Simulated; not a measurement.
# Y2Cr2O8, PBE: a self-consistent calculation at fixed positions

Program: an electronic-structure code (development build), plane waves with its own PAW datasets. The cell matches entry 1008143 of the Crystallography Open Database, at 0.975 times its volume per atom.

## Input

Lengths are in Å, energies in eV and positions fractional. Keys for the starting density, mixing and convergence are left out.

```yaml
crystal:
  lattice:
    - [-3.52549, 3.52549, 3.098683]
    - [3.52549, -3.52549, 3.098683]
    - [3.52549, 3.52549, -3.098683]
  atoms:
    - { symbol: "Y", position: [0.0, 0.0, 0.0] }
    - { symbol: "Y", position: [0.75, 0.25, 0.5] }
    - { symbol: Cr, position: [0.5, 0.5, 0.0] }
    - { symbol: Cr, position: [0.25, 0.75, 0.5] }
    - { symbol: O, position: [0.514, 0.332, 0.182] }
    - { symbol: O, position: [0.082, 0.4, 0.318] }
    - { symbol: O, position: [0.15, 0.332, 0.818] }
    - { symbol: O, position: [0.082, 0.764, 0.682] }
    - { symbol: O, position: [0.236, 0.918, 0.318] }
    - { symbol: O, position: [0.668, 0.486, 0.818] }
    - { symbol: O, position: [0.6, 0.918, 0.682] }
    - { symbol: O, position: [0.668, 0.85, 0.182] }
kpoints:
  mp_grid: { grid: [4, 4, 4], shift: [0.0, 0.0, 0.0] }
magnetization:
  spin_polarized: false
scf:
  occupations: { method: fermi_dirac }
  lower_state_search: "off"
hamiltonian:
  pseudopotentials: { kind: paw }
  xc: pbe
basis:
  ecutwfc: 420
```

## Result

- Free energy: -19003.6991 eV per cell, -1583.6416 eV per atom (its zero depends on the PAW datasets)
- Energy extrapolated to zero smearing: -19003.5409 eV per cell
- Valence electrons: 98
- k-points at the start of the run: 13
- Spin: not polarised

Electrons near each atom are the smooth valence density's integral over a sphere (radii in Å: Y 1.40, Cr 1.40, O 0.95). The spheres may overlap, only waves up to 11 Å⁻¹ are summed, and the values aren't ionic charges.

| Atom | Electrons |
|---|---|
| Y 1 | 8.93 |
| Y 2 | 8.93 |
| Cr 3 | 16.84 |
| Cr 4 | 16.84 |
| O 5 | 5.78 |
| O 6 | 5.78 |
| O 7 | 5.78 |
| O 8 | 5.78 |
| O 9 | 5.78 |
| O 10 | 5.78 |
| O 11 | 5.78 |
| O 12 | 5.78 |

Long-wave Fourier components of the smooth valence density, as its integral over the cell times exp(-iG·r), in electrons:

| h k l | d, Å | Re | Im |
|---|---|---|---|
| 0 1 0 | 4.655 | -5.80 | 5.80 |
| 0 1 -1 | 4.655 | -5.80 | -5.80 |
| 1 0 0 | 4.655 | -5.80 | -5.80 |
| 1 0 -1 | 4.655 | -5.80 | 5.80 |
| 1 -1 1 | 3.526 | 39.1 | 0.00 |
| 1 -1 -1 | 3.526 | 39.1 | 0.00 |
| 0 1 1 | 2.810 | -10.9 | -10.9 |
| 0 1 -2 | 2.810 | -10.9 | 10.9 |
| 1 0 1 | 2.810 | -10.9 | 10.9 |
| 1 0 -2 | 2.810 | -10.9 | -10.9 |
| 1 -2 0 | 2.810 | -10.9 | 10.9 |
| 1 -2 1 | 2.810 | -10.9 | -10.9 |
| 2 -1 0 | 2.810 | -10.9 | 10.9 |
| 2 -1 -1 | 2.810 | -10.9 | -10.9 |

This state isn't known to be the ground state.
